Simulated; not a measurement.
# O5CuPdBa2, PBE: a self-consistent calculation at fixed positions

Program: an electronic-structure code (development build), plane waves with its own PAW datasets. The cell is disordered. It was generated, and needn't be a real material.

## Input

Lengths are in Å, energies in eV and positions fractional. Keys for the starting density, mixing and convergence are left out.

```yaml
crystal:
  lattice:
    - [4.565867, 0.676655, -0.532876]
    - [-0.032953, 5.299352, 0.554495]
    - [-0.715645, 0.275541, 6.000211]
  atoms:
    - { symbol: O, position: [0.519789, 0.8455, 0.124921] }
    - { symbol: Cu, position: [0.971901, 0.055138, 0.432665] }
    - { symbol: O, position: [0.076953, 0.432031, 0.389976] }
    - { symbol: O, position: [0.602505, 0.219326, 0.157553] }
    - { symbol: Pd, position: [0.395751, 0.680511, 0.495898] }
    - { symbol: O, position: [0.168967, 0.917108, 0.167236] }
    - { symbol: O, position: [0.321423, 0.157668, 0.287155] }
    - { symbol: Ba, position: [0.060229, 0.538135, 0.943746] }
    - { symbol: Ba, position: [0.557022, 0.124016, 0.741739] }
kpoints:
  mp_grid: { grid: [4, 4, 3], shift: [0.0, 0.0, 0.0] }
magnetization:
  spin_polarized: false
scf:
  occupations: { method: fermi_dirac }
  lower_state_search: "off"
hamiltonian:
  pseudopotentials: { kind: paw }
  xc: pbe
basis:
  ecutwfc: 420
```

## Result

- Free energy: -28322.3790 eV per cell, -3146.9310 eV per atom (its zero depends on the PAW datasets)
- Energy extrapolated to zero smearing: -28322.3108 eV per cell
- Valence electrons: 87
- k-points at the start of the run: 26
- Spin: not polarised

Electrons near each atom are the smooth valence density's integral over a sphere (radii in Å: O 0.95, Cu 1.40, Pd 1.40, Ba 1.40). The spheres may overlap, only waves up to 11 Å⁻¹ are summed, and the values aren't ionic charges.

| Atom | Electrons |
|---|---|
| O 1 | 5.43 |
| Cu 2 | 18.60 |
| O 3 | 5.47 |
| O 4 | 5.48 |
| Pd 5 | 17.27 |
| O 6 | 5.50 |
| O 7 | 5.46 |
| Ba 8 | 7.41 |
| Ba 9 | 7.50 |

Long-wave Fourier components of the smooth valence density, as its integral over the cell times exp(-iG·r), in electrons:

| h k l | d, Å | Re | Im |
|---|---|---|---|
| 0 0 1 | 5.796 | -21.4 | -20.2 |
| 0 1 0 | 5.195 | 14.5 | 0.21 |
| 1 0 0 | 4.466 | 0.13 | -13.9 |
| 0 1 1 | 4.279 | -8.60 | -12.7 |
| 1 0 -1 | 4.055 | 0.50 | 12.5 |
| 1 1 0 | 3.705 | 14.9 | -3.88 |
| 0 1 -1 | 3.558 | -1.38 | 8.00 |
| 1 1 -1 | 3.232 | -14.9 | 13.1 |
| 1 0 1 | 3.178 | -12.9 | 1.58 |
| 1 -1 -1 | 3.162 | -13.9 | -14.7 |
| 1 -1 0 | 3.139 | -2.75 | 14.5 |
| 1 1 1 | 3.022 | -27.0 | 3.83 |
| 0 0 2 | 2.898 | 13.4 | 7.01 |
| 1 0 -2 | 2.763 | 5.31 | -23.4 |

This state isn't known to be the ground state.
